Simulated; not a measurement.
# InKRb2F6, r2SCAN: a self-consistent calculation at fixed positions

Program: an electronic-structure code (development build), plane waves with its own PAW datasets. The cell is disordered. It was generated, and needn't be a real material.

## Input

Lengths are in Å, energies in eV and positions fractional. Keys for the starting density, mixing and convergence are left out.

```yaml
crystal:
  lattice:
    - [5.713388, 0.421232, -0.89485]
    - [0.137243, 6.229406, 1.810614]
    - [0.083217, 0.040937, 5.711124]
  atoms:
    - { symbol: In, position: [0.084029, 0.859658, 0.67815] }
    - { symbol: K, position: [0.351662, 0.300856, 0.332828] }
    - { symbol: Rb, position: [0.610125, 0.619214, 0.800442] }
    - { symbol: Rb, position: [0.856353, 0.038622, 0.089357] }
    - { symbol: F, position: [0.740798, 0.627957, 0.320286] }
    - { symbol: F, position: [0.424556, 0.041976, 0.803843] }
    - { symbol: F, position: [0.784325, 0.371423, 0.532629] }
    - { symbol: F, position: [0.761756, 0.097852, 0.580403] }
    - { symbol: F, position: [0.893482, 0.417845, 0.256032] }
    - { symbol: F, position: [0.11999, 0.196801, 0.716465] }
kpoints:
  mp_grid: { grid: [3, 3, 4], shift: [0.0, 0.5, 0.0] }
magnetization:
  spin_polarized: false
scf:
  occupations: { method: fermi_dirac }
  lower_state_search: "off"
hamiltonian:
  pseudopotentials: { kind: paw }
  xc: r2scan
basis:
  ecutwfc: 500
```

## Result

- Free energy: -18563.0689 eV per cell, -1856.3069 eV per atom (its zero depends on the PAW datasets)
- Energy extrapolated to zero smearing: -18562.9600 eV per cell
- Valence electrons: 82
- k-points at the start of the run: 19
- Spin: not polarised

Electrons near each atom are the smooth valence density's integral over a sphere (radii in Å: In 1.40, K 1.40, Rb 1.40, F 0.96). The spheres may overlap, only waves up to 11 Å⁻¹ are summed, and the values aren't ionic charges.

| Atom | Electrons |
|---|---|
| In 1 | 11.34 |
| K 2 | 7.83 |
| Rb 3 | 7.48 |
| Rb 4 | 7.49 |
| F 5 | 6.65 |
| F 6 | 6.69 |
| F 7 | 6.60 |
| F 8 | 6.68 |
| F 9 | 6.72 |
| F 10 | 6.69 |

Long-wave Fourier components of the smooth valence density, as the integral over the cell of the density times exp(-iG·r), in electrons:

| h k l | d, Å | Re | Im |
|---|---|---|---|
| 0 1 0 | 6.191 | 5.44 | -10.8 |
| 1 0 0 | 5.717 | 9.62 | 14.8 |
| 0 0 1 | 5.402 | -14.7 | 11.0 |
| 0 1 1 | 4.842 | -0.73 | 25.8 |
| 1 1 0 | 4.407 | 2.53 | -11.5 |
| 1 0 -1 | 4.284 | -15.7 | -4.01 |
| 1 -1 0 | 4.020 | 6.19 | -9.60 |
| 1 -1 -1 | 3.832 | -0.14 | 6.93 |
| 1 0 1 | 3.647 | 6.32 | -5.27 |
| 0 1 -1 | 3.579 | 9.01 | -12.3 |
| 1 1 1 | 3.572 | -0.77 | 9.74 |
| 1 1 -1 | 3.278 | -7.59 | -7.93 |
| 0 2 1 | 3.112 | 13.7 | -7.69 |
| 0 2 0 | 3.095 | 3.04 | -2.52 |

This state isn't known to be the ground state.
